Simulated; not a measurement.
# SeCu2MgO12, PBE: a self-consistent calculation at fixed positions

Program: an electronic-structure code (development build), plane waves with its own PAW datasets. The cell is a known structure type with other elements put in, then strained and with its atoms displaced. It was generated, and needn't be a real material.

## Input

Lengths are in Å, energies in eV and positions fractional. Keys for the starting density, mixing and convergence are left out.

```yaml
crystal:
  lattice:
    - [2.532601, 4.507322, 0.075784]
    - [-2.596826, 4.544402, -0.067244]
    - [0.261492, 0.009014, 9.559757]
  atoms:
    - { symbol: Se, position: [0.005032, 0.009304, 0.998637] }
    - { symbol: Cu, position: [0.34396, 0.326465, 0.999066] }
    - { symbol: Cu, position: [0.650563, 0.678241, 0.993249] }
    - { symbol: Mg, position: [0.998864, 0.012557, 0.497427] }
    - { symbol: O, position: [0.313465, 0.697269, 0.102115] }
    - { symbol: O, position: [0.002753, 0.305751, 0.107437] }
    - { symbol: O, position: [0.7106, 0.997387, 0.104894] }
    - { symbol: O, position: [0.980327, 0.696671, 0.896551] }
    - { symbol: O, position: [0.691947, 0.296058, 0.893751] }
    - { symbol: O, position: [0.307105, 0.00428, 0.887088] }
    - { symbol: O, position: [0.30952, 0.684655, 0.386999] }
    - { symbol: O, position: [0.993613, 0.307862, 0.376592] }
    - { symbol: O, position: [0.695807, 0.992668, 0.377077] }
    - { symbol: O, position: [0.001353, 0.687569, 0.628815] }
    - { symbol: O, position: [0.693873, 0.307978, 0.628821] }
    - { symbol: O, position: [0.294455, 0.005814, 0.624223] }
kpoints:
  mp_grid: { grid: [4, 4, 2], shift: [0.0, 0.5, 0.5] }
magnetization:
  spin_polarized: false
scf:
  occupations: { method: fermi_dirac }
  lower_state_search: "off"
hamiltonian:
  pseudopotentials: { kind: paw }
  xc: pbe
basis:
  ecutwfc: 420
```

## Result

- Free energy: -27412.7113 eV per cell, -1713.2945 eV per atom (its zero depends on the PAW datasets)
- Energy extrapolated to zero smearing: -27412.2611 eV per cell
- Valence electrons: 136
- k-points at the start of the run: 16
- Spin: not polarised

Electrons near each atom are the smooth valence density's integral over a sphere (radii in Å: Se 1.40, Cu 1.40, Mg 1.40, O 0.95). The spheres may overlap, only waves up to 11 Å⁻¹ are summed, and the values aren't ionic charges.

| Atom | Electrons |
|---|---|
| Se 1 | 16.60 |
| Cu 2 | 18.76 |
| Cu 3 | 18.87 |
| Mg 4 | 10.32 |
| O 5 | 5.54 |
| O 6 | 5.55 |
| O 7 | 5.56 |
| O 8 | 5.51 |
| O 9 | 5.56 |
| O 10 | 5.56 |
| O 11 | 5.18 |
| O 12 | 5.17 |
| O 13 | 5.15 |
| O 14 | 5.11 |
| O 15 | 5.17 |
| O 16 | 5.16 |

Long-wave Fourier components of the smooth valence density, as its integral over the cell times exp(-iG·r), in electrons:

| h k l | d, Å | Re | Im |
|---|---|---|---|
| 0 0 1 | 9.549 | 44.6 | 1.67 |
| 0 0 2 | 4.774 | 62.5 | 2.17 |
| 1 1 0 | 4.526 | 11.3 | -1.85 |
| 0 1 0 | 4.486 | 12.5 | -1.39 |
| 1 0 0 | 4.431 | 8.99 | 0.23 |
| 0 1 -1 | 4.136 | -8.82 | 0.14 |
| 1 0 1 | 4.097 | -13.7 | -0.55 |
| 1 1 1 | 4.093 | -10.6 | -0.73 |
| 1 1 -1 | 4.085 | -11.5 | 0.46 |
| 0 1 1 | 3.989 | -9.42 | -0.03 |
| 1 0 -1 | 3.946 | -13.4 | 0.83 |
| 0 1 -2 | 3.349 | 6.59 | -0.18 |
| 1 0 2 | 3.330 | 0.42 | -2.22 |
| 1 1 2 | 3.289 | 6.08 | -2.29 |

This state isn't known to be the ground state.
